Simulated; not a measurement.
# GeSrP2O8, r2SCAN: a self-consistent calculation at fixed positions

Program: an electronic-structure code (development build), plane waves with its own PAW datasets. The cell is strained, with displaced atoms. It was generated, and needn't be a real material. It carries a charge of +2 e.

## Input

Lengths are in Å, energies in eV and positions fractional. Keys for the starting density, mixing and convergence are left out.

```yaml
crystal:
  lattice:
    - [3.924976, 2.631592, -0.117265]
    - [3.821445, -2.47097, -0.107275]
    - [0.722594, 0.025095, -7.325285]
  atoms:
    - { symbol: Ge, position: [0.997792, 0.008912, 0.9975] }
    - { symbol: Sr, position: [0.004035, 0.999784, 0.509746] }
    - { symbol: P, position: [0.376874, 0.358668, 0.799763] }
    - { symbol: P, position: [0.645451, 0.622143, 0.209107] }
    - { symbol: O, position: [0.238635, 0.224403, 0.949944] }
    - { symbol: O, position: [0.776366, 0.752143, 0.050928] }
    - { symbol: O, position: [0.307151, 0.309607, 0.602093] }
    - { symbol: O, position: [0.692368, 0.688518, 0.400556] }
    - { symbol: O, position: [0.72315, 0.240618, 0.824759] }
    - { symbol: O, position: [0.756511, 0.271604, 0.176941] }
    - { symbol: O, position: [0.289185, 0.750249, 0.182128] }
    - { symbol: O, position: [0.200334, 0.757731, 0.812346] }
kpoints:
  mp_grid: { grid: [4, 4, 3], shift: [0.5, 0.5, 0.5] }
magnetization:
  spin_polarized: false
scf:
  occupations: { method: cold, width: 0.1705 }
  lower_state_search: "off"
hamiltonian:
  pseudopotentials: { kind: paw }
  xc: r2scan
total_charge: 2
basis:
  ecutwfc: 500
```

## Result

- Free energy: -13942.9755 eV per cell, -1161.9146 eV per atom (its zero depends on the PAW datasets)
- Energy extrapolated to zero smearing: -13942.9803 eV per cell
- Valence electrons: 80
- k-points at the start of the run: 24
- Spin: not polarised

Electrons near each atom are the smooth valence density's integral over a sphere (radii in Å: Ge 1.40, Sr 1.40, P 1.39, O 0.95). The spheres may overlap, only waves up to 11 Å⁻¹ are summed, and the values aren't ionic charges.

| Atom | Electrons |
|---|---|
| Ge 1 | 14.80 |
| Sr 2 | 7.90 |
| P 3 | 9.40 |
| P 4 | 10.19 |
| O 5 | 6.10 |
| O 6 | 6.02 |
| O 7 | 5.69 |
| O 8 | 5.75 |
| O 9 | 5.92 |
| O 10 | 5.94 |
| O 11 | 5.79 |
| O 12 | 5.80 |

Long-wave Fourier components of the smooth valence density, as the integral over the cell of the density times exp(-iG·r), in electrons:

| h k l | d, Å | Re | Im |
|---|---|---|---|
| 0 0 1 | 7.301 | 17.9 | 0.75 |
| 1 0 0 | 4.330 | 11.2 | 0.54 |
| 0 1 0 | 4.171 | 10.7 | -0.72 |
| 1 0 1 | 3.850 | 19.6 | 2.60 |
| 1 1 0 | 3.841 | 18.1 | -0.59 |
| 0 1 1 | 3.732 | 19.1 | 0.87 |
| 0 0 2 | 3.651 | 10.7 | -0.41 |
| 1 0 -1 | 3.610 | -3.97 | -0.98 |
| 1 1 1 | 3.592 | -1.91 | 0.24 |
| 0 1 -1 | 3.522 | -3.57 | -3.17 |
| 1 1 -1 | 3.235 | 19.1 | -0.72 |
| 1 0 2 | 2.898 | 13.3 | 0.75 |
| 0 1 2 | 2.843 | 13.4 | -0.15 |
| 1 1 2 | 2.832 | -3.67 | -1.21 |

This state isn't known to be the ground state.
